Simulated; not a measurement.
# CH2I2, r2SCAN: a self-consistent calculation at fixed positions

Program: an electronic-structure code (development build), plane waves with its own PAW datasets. The system is an isolated atom, molecule or cluster in a periodic box.

## Input

Lengths are in Å, energies in eV and positions fractional. Keys for the starting density, mixing and convergence are left out.

```yaml
crystal:
  lattice:
    - [12.394434, 0.0, 0.0]
    - [0.0, 13.477717, 0.0]
    - [0.0, 0.0, 13.252251]
  atoms:
    - { symbol: C, position: [0.502746242, 0.446162258, 0.546045191] }
    - { symbol: H, position: [0.569272303, 0.43284488, 0.597153267] }
    - { symbol: H, position: [0.430727697, 0.414416303, 0.575181095] }
    - { symbol: I, position: [0.539023003, 0.396107589, 0.402846733] }
    - { symbol: I, position: [0.491097927, 0.603892411, 0.538755335] }
kpoints:
  mp_grid: { grid: [1, 1, 1], shift: [0.0, 0.0, 0.0] }
magnetization:
  spin_polarized: false
scf:
  occupations: { method: gaussian, width: 0.0296 }
  lower_state_search: "off"
hamiltonian:
  pseudopotentials: { kind: paw }
  xc: r2scan
basis:
  ecutwfc: 500
```

## Result

- Free energy: -15338.7653 eV per cell, -3067.7531 eV per atom (its zero depends on the PAW datasets)
- Energy extrapolated to zero smearing: -15338.7653 eV per cell
- Valence electrons: 40
- k-points at the start of the run: 1
- Spin: not polarised

Electrons near each atom are the smooth valence density's integral over a sphere (radii in Å: C 1.06, H 0.66, I 1.40). The spheres may overlap, only waves up to 11 Å⁻¹ are summed, and the values aren't ionic charges.

| Atom | Electrons |
|---|---|
| C 1 | 4.26 |
| H 2 | 0.89 |
| H 3 | 0.91 |
| I 4 | 15.19 |
| I 5 | 15.14 |

Long-wave Fourier components of the smooth valence density, as its integral over the cell times exp(-iG·r), in electrons:

| h k l | d, Å | Re | Im |
|---|---|---|---|
| 0 1 0 | 13.478 | -31.6 | -2.08 |
| 0 0 1 | 13.252 | -34.9 | -3.46 |
| 1 0 0 | 12.394 | -37.9 | 3.13 |
| 0 1 1 | 9.450 | 20.4 | 2.86 |
| 0 1 -1 | 9.450 | 34.7 | -1.95 |
| 1 1 0 | 9.123 | 32.8 | -0.74 |
| 1 -1 0 | 9.123 | 27.0 | -4.12 |
| 1 0 1 | 9.052 | 35.4 | 0.76 |
| 1 0 -1 | 9.052 | 30.7 | -5.48 |
| 1 1 1 | 7.515 | -23.6 | -1.66 |
| 1 1 -1 | 7.515 | -33.5 | 4.96 |
| 1 -1 1 | 7.515 | -32.4 | 1.00 |
| 1 -1 -1 | 7.515 | -15.2 | 3.03 |
| 0 2 0 | 6.739 | 11.7 | 3.43 |

This state isn't known to be the ground state.
